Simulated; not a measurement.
# Rh6P4Pt, PBE: a self-consistent calculation at fixed positions

Program: an electronic-structure code (development build), plane waves with its own PAW datasets. The cell is a known structure type with other elements put in, at an estimated volume. It was generated, and needn't be a real material.

## Input

Lengths are in Å, energies in eV and positions fractional. Keys for the starting density, mixing and convergence are left out.

```yaml
crystal:
  lattice:
    - [3.559863, 6.165861, 0.0]
    - [-3.559863, 6.165861, 0.0]
    - [0.0, 0.0, 3.564421]
  atoms:
    - { symbol: Rh, position: [0.1925, 0.615, 0.5] }
    - { symbol: Rh, position: [0.615, 0.1925, 0.5] }
    - { symbol: Rh, position: [0.1925, 0.1925, 0.5] }
    - { symbol: Rh, position: [0.5344, 0.9312, 0.0] }
    - { symbol: Rh, position: [0.9312, 0.5344, 0.0] }
    - { symbol: Rh, position: [0.5344, 0.5344, 0.0] }
    - { symbol: P, position: [0.3333, 0.3334, 0.0] }
    - { symbol: Pt, position: [0.0, 0.0, 0.0] }
    - { symbol: P, position: [0.814, 0.372, 0.5] }
    - { symbol: P, position: [0.372, 0.814, 0.5] }
    - { symbol: P, position: [0.814, 0.814, 0.5] }
kpoints:
  mp_grid: { grid: [3, 3, 5], shift: [0.0, 0.0, 0.0] }
magnetization:
  spin_polarized: false
scf:
  occupations: { method: gaussian, width: 0.0343 }
  lower_state_search: "off"
hamiltonian:
  pseudopotentials: { kind: paw }
  xc: pbe
basis:
  ecutwfc: 420
```

## Result

- Free energy: -53969.6719 eV per cell, -4906.3338 eV per atom (its zero depends on the PAW datasets)
- Energy extrapolated to zero smearing: -53969.6710 eV per cell
- Valence electrons: 140
- k-points at the start of the run: 12
- Spin: not polarised

Electrons near each atom are the smooth valence density's integral over a sphere (radii in Å: Rh 1.40, P 1.39, Pt 1.40). The spheres may overlap, only waves up to 11 Å⁻¹ are summed, and the values aren't ionic charges.

| Atom | Electrons |
|---|---|
| Rh 1 | 16.53 |
| Rh 2 | 16.53 |
| Rh 3 | 16.53 |
| Rh 4 | 16.48 |
| Rh 5 | 16.48 |
| Rh 6 | 16.48 |
| P 7 | 5.13 |
| Pt 8 | 16.77 |
| P 9 | 4.96 |
| P 10 | 4.96 |
| P 11 | 4.96 |

Long-wave Fourier components of the smooth valence density, as its integral over the cell times exp(-iG·r), in electrons:

| h k l | d, Å | Re | Im |
|---|---|---|---|
| 0 1 0 | 6.166 | -2.16 | -4.45 |
| 1 0 0 | 6.166 | -2.15 | -4.45 |
| 1 1 0 | 6.166 | -2.15 | 4.45 |
| 0 0 1 | 3.564 | 7.85 | 0.00 |
| 1 2 0 | 3.560 | -3.71 | 0.00 |
| 1 -1 0 | 3.560 | -3.71 | 0.00 |
| 2 1 0 | 3.560 | -3.71 | 0.00 |
| 0 1 1 | 3.086 | -0.90 | 18.9 |
| 0 1 -1 | 3.086 | -0.90 | 18.9 |
| 1 0 1 | 3.086 | -0.90 | 18.9 |
| 1 0 -1 | 3.086 | -0.90 | 18.9 |
| 1 1 1 | 3.086 | -0.90 | -18.9 |
| 1 1 -1 | 3.086 | -0.90 | -18.9 |
| 0 2 0 | 3.083 | 19.5 | -20.2 |

This state isn't known to be the ground state.
